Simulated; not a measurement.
# CaSi6, PBEsol: a self-consistent calculation at fixed positions

Program: an electronic-structure code (development build), plane waves with its own PAW datasets. The cell is a known structure type with other elements put in, then strained and with its atoms displaced. It was generated, and needn't be a real material.

## Input

Lengths are in Å, energies in eV and positions fractional. Keys for the starting density, mixing and convergence are left out.

```yaml
crystal:
  lattice:
    - [4.946687, 0.02046, 0.033815]
    - [0.02046, 4.879819, 0.049355]
    - [0.033815, 0.049355, 4.908764]
  atoms:
    - { symbol: Ca, position: [0.511662, 0.499219, 0.484163] }
    - { symbol: Si, position: [0.039066, 0.000424, 0.301159] }
    - { symbol: Si, position: [0.978545, 0.998759, 0.712079] }
    - { symbol: Si, position: [0.332074, 0.987251, 0.991119] }
    - { symbol: Si, position: [0.729612, 0.983167, 0.039575] }
    - { symbol: Si, position: [0.985246, 0.278928, 0.993886] }
    - { symbol: Si, position: [0.018758, 0.72215, 0.03125] }
kpoints:
  mp_grid: { grid: [4, 4, 4], shift: [0.0, 0.5, 0.0] }
magnetization:
  spin_polarized: false
scf:
  occupations: { method: cold, width: 0.1668 }
  lower_state_search: "off"
hamiltonian:
  pseudopotentials: { kind: paw }
  xc: pbesol
basis:
  ecutwfc: 420
```

## Result

- Free energy: -5506.7150 eV per cell, -786.6736 eV per atom (its zero depends on the PAW datasets)
- Energy extrapolated to zero smearing: -5506.7157 eV per cell
- Valence electrons: 34
- k-points at the start of the run: 32
- Spin: not polarised

Electrons near each atom are the smooth valence density's integral over a sphere (radii in Å: Ca 1.40, Si 1.40). The spheres may overlap, only waves up to 11 Å⁻¹ are summed, and the values aren't ionic charges.

| Atom | Electrons |
|---|---|
| Ca 1 | 8.32 |
| Si 2 | 5.15 |
| Si 3 | 4.93 |
| Si 4 | 4.68 |
| Si 5 | 5.41 |
| Si 6 | 4.95 |
| Si 7 | 5.19 |

Long-wave Fourier components of the smooth valence density, as its integral over the cell times exp(-iG·r), in electrons:

| h k l | d, Å | Re | Im |
|---|---|---|---|
| 1 0 0 | 4.946 | 0.97 | 0.58 |
| 0 0 1 | 4.908 | 1.16 | -1.61 |
| 0 1 0 | 4.879 | 1.73 | 0.47 |
| 1 0 1 | 3.508 | 7.46 | 0.20 |
| 0 1 1 | 3.495 | 8.43 | 0.69 |
| 1 1 0 | 3.488 | 8.20 | -0.44 |
| 1 0 -1 | 3.460 | 7.64 | -0.65 |
| 1 -1 0 | 3.459 | 7.55 | -0.36 |
| 0 1 -1 | 3.426 | 7.45 | -0.07 |
| 1 1 1 | 2.876 | -6.25 | -0.01 |
| 1 -1 -1 | 2.834 | -6.24 | 1.14 |
| 1 -1 1 | 2.821 | -6.89 | 0.11 |
| 1 1 -1 | 2.811 | -6.27 | 0.95 |
| 2 0 0 | 2.473 | 6.21 | -0.46 |

This state isn't known to be the ground state.
